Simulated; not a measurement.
# Sr3As3Na3, revPBE: a self-consistent calculation at fixed positions

Program: an electronic-structure code (development build), plane waves with its own PAW datasets. The cell is disordered. It was generated, and needn't be a real material.

## Input

Lengths are in Å, energies in eV and positions fractional. Keys for the starting density, mixing and convergence are left out.

```yaml
crystal:
  lattice:
    - [6.368645, -0.388822, 0.483364]
    - [-0.791475, 6.355819, -1.138508]
    - [-0.302487, 1.143007, 6.107304]
  atoms:
    - { symbol: Sr, position: [0.544904, 0.367196, 0.671347] }
    - { symbol: Sr, position: [0.738595, 0.864812, 0.457373] }
    - { symbol: Sr, position: [0.189991, 0.709767, 0.668491] }
    - { symbol: As, position: [0.902144, 0.369674, 0.317288] }
    - { symbol: As, position: [0.727109, 0.735564, 0.946419] }
    - { symbol: As, position: [0.171999, 0.13083, 0.368446] }
    - { symbol: Na, position: [0.994512, 0.213837, 0.788966] }
    - { symbol: Na, position: [0.439968, 0.002006, 0.05147] }
    - { symbol: Na, position: [0.360987, 0.537077, 0.21399] }
kpoints:
  mp_grid: { grid: [3, 3, 3], shift: [0.0, 0.5, 0.0] }
magnetization:
  spin_polarized: false
scf:
  occupations: { method: fermi_dirac, width: 0.035 }
  lower_state_search: "off"
hamiltonian:
  pseudopotentials: { kind: paw }
  xc: revpbe
basis:
  ecutwfc: 420
```

## Result

- Free energy: -29695.0816 eV per cell, -3299.4535 eV per atom (its zero depends on the PAW datasets)
- Energy extrapolated to zero smearing: -29695.0713 eV per cell
- Valence electrons: 102
- k-points at the start of the run: 14
- Spin: not polarised

Electrons near each atom are the smooth valence density's integral over a sphere (radii in Å: Sr 1.40, As 1.40, Na 1.40). The spheres may overlap, only waves up to 11 Å⁻¹ are summed, and the values aren't ionic charges.

| Atom | Electrons |
|---|---|
| Sr 1 | 8.11 |
| Sr 2 | 8.11 |
| Sr 3 | 8.05 |
| As 4 | 13.93 |
| As 5 | 13.97 |
| As 6 | 14.04 |
| Na 7 | 8.30 |
| Na 8 | 8.35 |
| Na 9 | 8.39 |

Long-wave Fourier components of the smooth valence density, as the integral over the cell of the density times exp(-iG·r), in electrons:

| h k l | d, Å | Re | Im |
|---|---|---|---|
| 0 1 0 | 6.381 | -1.28 | -4.61 |
| 1 0 0 | 6.277 | 5.59 | 3.23 |
| 0 0 1 | 6.219 | -5.80 | -8.79 |
| 1 -1 0 | 4.984 | 11.7 | 9.43 |
| 0 1 1 | 4.492 | -8.84 | 15.6 |
| 1 0 1 | 4.457 | -20.4 | 4.93 |
| 0 1 -1 | 4.417 | 11.5 | 13.4 |
| 1 0 -1 | 4.380 | -6.33 | 11.1 |
| 1 1 0 | 4.095 | -10.9 | -20.7 |
| 1 -1 1 | 3.891 | 5.17 | 3.57 |
| 1 -1 -1 | 3.888 | -4.27 | -1.39 |
| 1 1 1 | 3.456 | -22.8 | 7.62 |
| 1 1 -1 | 3.386 | -0.90 | -7.48 |
| 0 2 0 | 3.191 | -10.4 | -0.73 |

This state isn't known to be the ground state.
